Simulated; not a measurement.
# NiF6Pt, r2SCAN with spin-orbit coupling: a self-consistent calculation at fixed positions

Program: an electronic-structure code (development build), plane waves with its own PAW datasets. The cell is strained, with displaced atoms. It was generated, and needn't be a real material.

## Input

Lengths are in Å, energies in eV and positions fractional. Keys for the starting density, mixing and convergence are left out.

```yaml
crystal:
  lattice:
    - [4.85003, 0.097873, 0.061074]
    - [-2.340254, 4.163599, -0.022637]
    - [-2.340271, 1.363679, 4.518494]
  atoms:
    - { symbol: Ni, position: [0.513813, 0.500938, 0.502297], spin: 2, spin_axis: [-0.44423, 0.25885, 0.8577] }
    - { symbol: F, position: [0.259939, 0.136148, 0.726562] }
    - { symbol: F, position: [0.848722, 0.352049, 0.741139] }
    - { symbol: F, position: [0.603383, 0.763415, 0.749437] }
    - { symbol: F, position: [0.749732, 0.863304, 0.268317] }
    - { symbol: F, position: [0.121387, 0.640574, 0.250567] }
    - { symbol: F, position: [0.36804, 0.251724, 0.233906] }
    - { symbol: Pt, position: [0.038092, 0.0236, 0.008579] }
kpoints:
  mp_grid: { grid: [5, 5, 4], shift: [0.5, 0.0, 0.0] }
magnetization:
  noncollinear: true
  spin_orbit: true
scf:
  occupations: { method: fermi_dirac }
hamiltonian:
  pseudopotentials: { kind: paw_fr }
  xc: r2scan
basis:
  ecutwfc: 500
```

## Result

- Free energy: -23209.4562 eV per cell, -2901.1820 eV per atom (its zero depends on the PAW datasets)
- Energy extrapolated to zero smearing: -23209.4561 eV per cell
- Valence electrons: 78
- k-points at the start of the run: 100
- Spin: spinor wavefunctions
- Total spin moment of the cell: about (-0.9, 0.5, 1.7) μB

Electrons near each atom are the smooth valence density's integral over a sphere (radii in Å: Ni 1.38, F 0.96, Pt 1.40). The spheres may overlap, only waves up to 11 Å⁻¹ are summed, and the values aren't ionic charges. The spin moments are the program's own, under a smooth weight round each atom that overlaps its neighbours', so an atom can show some of a neighbour's spin and they needn't add up to the total.

| Atom | Electrons | Spin moment (x, y, z), μB |
|---|---|---|
| Ni 1 | 18.49 | -0.74, 0.43, 1.42 |
| F 2 | 6.79 | -0.06, 0.04, 0.12 |
| F 3 | 6.85 | -0.07, 0.04, 0.12 |
| F 4 | 6.72 | -0.05, 0.03, 0.10 |
| F 5 | 6.78 | -0.06, 0.04, 0.12 |
| F 6 | 6.83 | -0.04, 0.03, 0.08 |
| F 7 | 6.93 | -0.04, 0.03, 0.09 |
| Pt 8 | 17.98 | -0.03, 0.04, 0.07 |

Long-wave Fourier components of the smooth valence density, as its integral over the cell times exp(-iG·r), in electrons:

| h k l | d, Å | Re | Im |
|---|---|---|---|
| 0 0 1 | 4.545 | -3.05 | -0.45 |
| 1 0 0 | 4.107 | -3.65 | -1.77 |
| 0 1 0 | 4.019 | -1.17 | -1.94 |
| 1 -1 -1 | 3.930 | -0.73 | 1.81 |
| 0 1 1 | 3.587 | 31.7 | -2.18 |
| 1 0 -1 | 3.584 | 30.7 | -1.84 |
| 1 -1 0 | 3.563 | 30.6 | -2.28 |
| 1 0 1 | 2.696 | 16.9 | -6.20 |
| 0 1 -1 | 2.646 | 15.7 | -1.63 |
| 1 -1 -2 | 2.604 | 20.6 | -0.15 |
| 1 1 0 | 2.472 | 7.70 | -4.28 |
| 2 -1 -1 | 2.423 | 5.93 | -4.91 |
| 1 -2 -1 | 2.387 | 6.72 | -0.68 |
| 1 -1 1 | 2.297 | -5.14 | -1.44 |

This state isn't known to be the ground state.
